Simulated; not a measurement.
# KSi2Al2, PBE: a self-consistent calculation at fixed positions

Program: an electronic-structure code (development build), plane waves with its own PAW datasets. The cell is a known structure type with other elements put in, then strained and with its atoms displaced. It was generated, and needn't be a real material.

## Input

Lengths are in Å, energies in eV and positions fractional. Keys for the starting density, mixing and convergence are left out.

```yaml
crystal:
  lattice:
    - [2.140702, 3.688891, 0.034613]
    - [-2.137894, 3.68727, 0.006917]
    - [0.048085, 0.041629, 7.345638]
  atoms:
    - { symbol: K, position: [0.977889, 0.996858, 0.017339] }
    - { symbol: Si, position: [0.369992, 0.329878, 0.265425] }
    - { symbol: Si, position: [0.649076, 0.663666, 0.740075] }
    - { symbol: Al, position: [0.317104, 0.34089, 0.626796] }
    - { symbol: Al, position: [0.638722, 0.666838, 0.382464] }
kpoints:
  mp_grid: { grid: [5, 5, 3], shift: [0.5, 0.5, 0.0] }
magnetization:
  spin_polarized: false
scf:
  occupations: { method: fermi_dirac, width: 0.0347 }
  lower_state_search: "off"
hamiltonian:
  pseudopotentials: { kind: paw }
  xc: pbe
basis:
  ecutwfc: 420
```

## Result

- Free energy: -3883.5707 eV per cell, -776.7141 eV per atom (its zero depends on the PAW datasets)
- Energy extrapolated to zero smearing: -3883.5636 eV per cell
- Valence electrons: 23
- k-points at the start of the run: 38
- Spin: not polarised

Electrons near each atom are the smooth valence density's integral over a sphere (radii in Å: K 1.40, Si 1.40, Al 1.40). The spheres may overlap, only waves up to 11 Å⁻¹ are summed, and the values aren't ionic charges.

| Atom | Electrons |
|---|---|
| K 1 | 7.94 |
| Si 2 | 3.28 |
| Si 3 | 3.24 |
| Al 4 | 2.01 |
| Al 5 | 2.05 |

Long-wave Fourier components of the smooth valence density, as its integral over the cell times exp(-iG·r), in electrons:

| h k l | d, Å | Re | Im |
|---|---|---|---|
| 0 0 1 | 7.345 | 4.11 | -0.76 |
| 1 0 0 | 3.702 | 2.56 | 0.82 |
| 0 1 0 | 3.700 | 3.15 | 0.10 |
| 1 1 0 | 3.688 | 3.78 | 0.90 |
| 0 0 2 | 3.672 | 2.39 | -1.17 |
| 1 0 1 | 3.328 | 4.86 | 0.47 |
| 0 1 -1 | 3.312 | 7.72 | 0.79 |
| 1 1 1 | 3.311 | 7.76 | 0.07 |
| 0 1 1 | 3.297 | 4.49 | -0.56 |
| 1 0 -1 | 3.284 | 7.31 | 1.15 |
| 1 1 -1 | 3.281 | 3.99 | 1.68 |
| 1 0 2 | 2.630 | 5.07 | -0.48 |
| 1 1 2 | 2.617 | 4.90 | -0.23 |
| 0 1 -2 | 2.614 | 5.00 | 1.07 |

This state isn't known to be the ground state.
